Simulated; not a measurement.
# Cr4Si2S2, r2SCAN: a self-consistent calculation at fixed positions

Program: an electronic-structure code (development build), plane waves with its own PAW datasets. The cell is a known structure type with other elements put in, at an estimated volume. It was generated, and needn't be a real material.

## Input

Lengths are in Å, energies in eV and positions fractional. Keys for the starting density, mixing and convergence are left out.

```yaml
crystal:
  lattice:
    - [1.65594922, 2.86818572, 0.0]
    - [-1.65594922, 2.86818572, 0.0]
    - [0.0, 0.0, 11.55553016]
  atoms:
    - { symbol: Cr, position: [0.33333, 0.33334, 0.099], spin: 3.0 }
    - { symbol: Cr, position: [0.66666, 0.66667, 0.599], spin: 3.0 }
    - { symbol: Cr, position: [0.33333, 0.33334, 0.401], spin: 3.0 }
    - { symbol: Cr, position: [0.66667, 0.66667, 0.901], spin: 3.0 }
    - { symbol: Si, position: [0.0, 0.0, 0.0], spin: 0.0 }
    - { symbol: Si, position: [0.0, 0.0, 0.5], spin: 0.0 }
    - { symbol: S, position: [0.66667, 0.66666, 0.25], spin: 0.0 }
    - { symbol: S, position: [0.33334, 0.33333, 0.75], spin: 0.0 }
kpoints:
  mp_grid: { grid: [6, 6, 2], shift: [0.0, 0.0, 0.0] }
magnetization:
  spin_polarized: true
scf:
  occupations: { method: gaussian, width: 0.1728 }
hamiltonian:
  pseudopotentials: { kind: paw }
  xc: r2scan
basis:
  ecutwfc: 500
```

## Result

- Free energy: -16620.4191 eV per cell, -2077.5524 eV per atom (its zero depends on the PAW datasets)
- Energy extrapolated to zero smearing: -16620.4190 eV per cell
- Valence electrons: 76
- k-points at the start of the run: 40 (the crystal's symmetry wasn't imposed)
- Spin: collinear
- Total spin moment of the cell: about 0.0 μB

Electrons near each atom are the smooth valence density's integral over a sphere (radii in Å: Cr 1.40, Si 1.40, S 1.32). The spheres may overlap, only waves up to 11 Å⁻¹ are summed, and the values aren't ionic charges. The spin moments are the program's own, from other spheres that don't overlap.

| Atom | Electrons | Spin moment, μB |
|---|---|---|
| Cr 1 | 13.73 | 2.51 |
| Cr 2 | 13.73 | 2.51 |
| Cr 3 | 13.73 | -2.51 |
| Cr 4 | 13.73 | -2.51 |
| Si 5 | 4.53 | 0.00 |
| Si 6 | 4.53 | 0.00 |
| S 7 | 5.43 | 0.00 |
| S 8 | 5.43 | 0.00 |

Long-wave Fourier components of the smooth valence density, as its integral over the cell times exp(-iG·r), in electrons:

| h k l | d, Å | Re | Im |
|---|---|---|---|
| 0 0 2 | 5.778 | 12.2 | 0.00 |
| 0 0 4 | 2.889 | -21.8 | 0.00 |
| 0 1 0 | 2.868 | -18.5 | 0.00 |
| 1 0 0 | 2.868 | -18.5 | 0.00 |
| 1 1 0 | 2.868 | -18.5 | 0.00 |
| 0 1 1 | 2.784 | -14.0 | 0.00 |
| 0 1 -1 | 2.784 | 14.0 | 0.00 |
| 1 0 1 | 2.784 | -14.0 | 0.00 |
| 1 0 -1 | 2.784 | 14.0 | 0.00 |
| 1 1 1 | 2.784 | 14.0 | 0.00 |
| 1 1 -1 | 2.784 | -14.0 | 0.00 |
| 0 1 2 | 2.569 | -2.25 | 0.00 |
| 0 1 -2 | 2.569 | -2.25 | 0.00 |
| 1 0 2 | 2.569 | -2.25 | 0.00 |

This state isn't known to be the ground state.
